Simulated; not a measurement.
# ReF6K2, a composed functional: a self-consistent calculation at fixed positions

Program: an electronic-structure code (development build), plane waves with its own PAW datasets. The cell is strained, with displaced atoms. It was generated, and needn't be a real material.

## Input

Lengths are in Å, energies in eV and positions fractional. Keys for the starting density, mixing and convergence are left out.

```yaml
crystal:
  lattice:
    - [2.88037, 5.045355, 0.015294]
    - [-2.921508, 5.069106, -0.025479]
    - [0.031771, -0.004582, 4.504843]
  atoms:
    - { symbol: Re, position: [0.978153, 0.021897, 0.976098] }
    - { symbol: F, position: [0.333056, 0.816669, 0.263055] }
    - { symbol: F, position: [0.781191, 0.380503, 0.264721] }
    - { symbol: F, position: [0.841438, 0.847713, 0.263455] }
    - { symbol: F, position: [0.164928, 0.152735, 0.779202] }
    - { symbol: F, position: [0.193656, 0.642114, 0.78423] }
    - { symbol: F, position: [0.693575, 0.159166, 0.738923] }
    - { symbol: K, position: [0.327614, 0.331374, 0.298589] }
    - { symbol: K, position: [0.627227, 0.703551, 0.73159] }
kpoints:
  mp_grid: { grid: [2, 2, 3], shift: [0, 0, 0] }
magnetization:
  spin_polarized: false
scf:
  occupations: { method: fermi_dirac }
hamiltonian:
  pseudopotentials: { kind: paw }
  xc:
    exchange: pbe
    correlation: pbe
    exx: { coeff: 0.241, omega: 0.223 }
basis:
  ecutwfc: 420
```

## Result

The hybrid ran on the mesh above. Its free energy and density were then corrected to a 4×4×4 mesh, by adding the change that a PBE run showed between the two meshes.

- Free energy: -18797.9020 eV per cell, -2088.6558 eV per atom (its zero depends on the PAW datasets)
- Valence electrons: 75
- k-points at the start of the run: 8
- Spin: not polarised

Electrons near each atom are the smooth valence density's integral over a sphere (radii in Å: Re 1.40, F 0.96, K 1.40). The spheres may overlap, only waves up to 11 Å⁻¹ are summed, and the values aren't ionic charges.

| Atom | Electrons |
|---|---|
| Re 1 | 14.01 |
| F 2 | 6.71 |
| F 3 | 6.70 |
| F 4 | 6.73 |
| F 5 | 6.81 |
| F 6 | 6.72 |
| F 7 | 6.83 |
| K 8 | 7.83 |
| K 9 | 7.85 |

Long-wave Fourier components of the smooth valence density, as the integral over the cell of the density times exp(-iG·r), in electrons:

| h k l | d, Å | Re | Im |
|---|---|---|---|
| 1 1 0 | 5.057 | 13.8 | -0.21 |
| 0 1 0 | 5.050 | 10.6 | 0.30 |
| 1 0 0 | 5.015 | 8.08 | 0.95 |
| 0 0 1 | 4.505 | 8.39 | 1.44 |
| 0 1 -1 | 3.384 | 8.01 | -4.09 |
| 1 0 1 | 3.370 | 12.6 | 0.75 |
| 1 1 -1 | 3.367 | 8.96 | -1.91 |
| 1 1 1 | 3.360 | 10.2 | 0.54 |
| 0 1 1 | 3.340 | 10.4 | 3.25 |
| 1 0 -1 | 3.333 | 9.20 | -2.20 |
| 1 2 0 | 2.925 | 6.91 | -0.20 |
| 2 1 0 | 2.905 | 6.43 | 5.08 |
| 1 -1 0 | 2.901 | 7.25 | 4.58 |
| 2 2 0 | 2.529 | -11.7 | 0.01 |

This state isn't known to be the ground state.
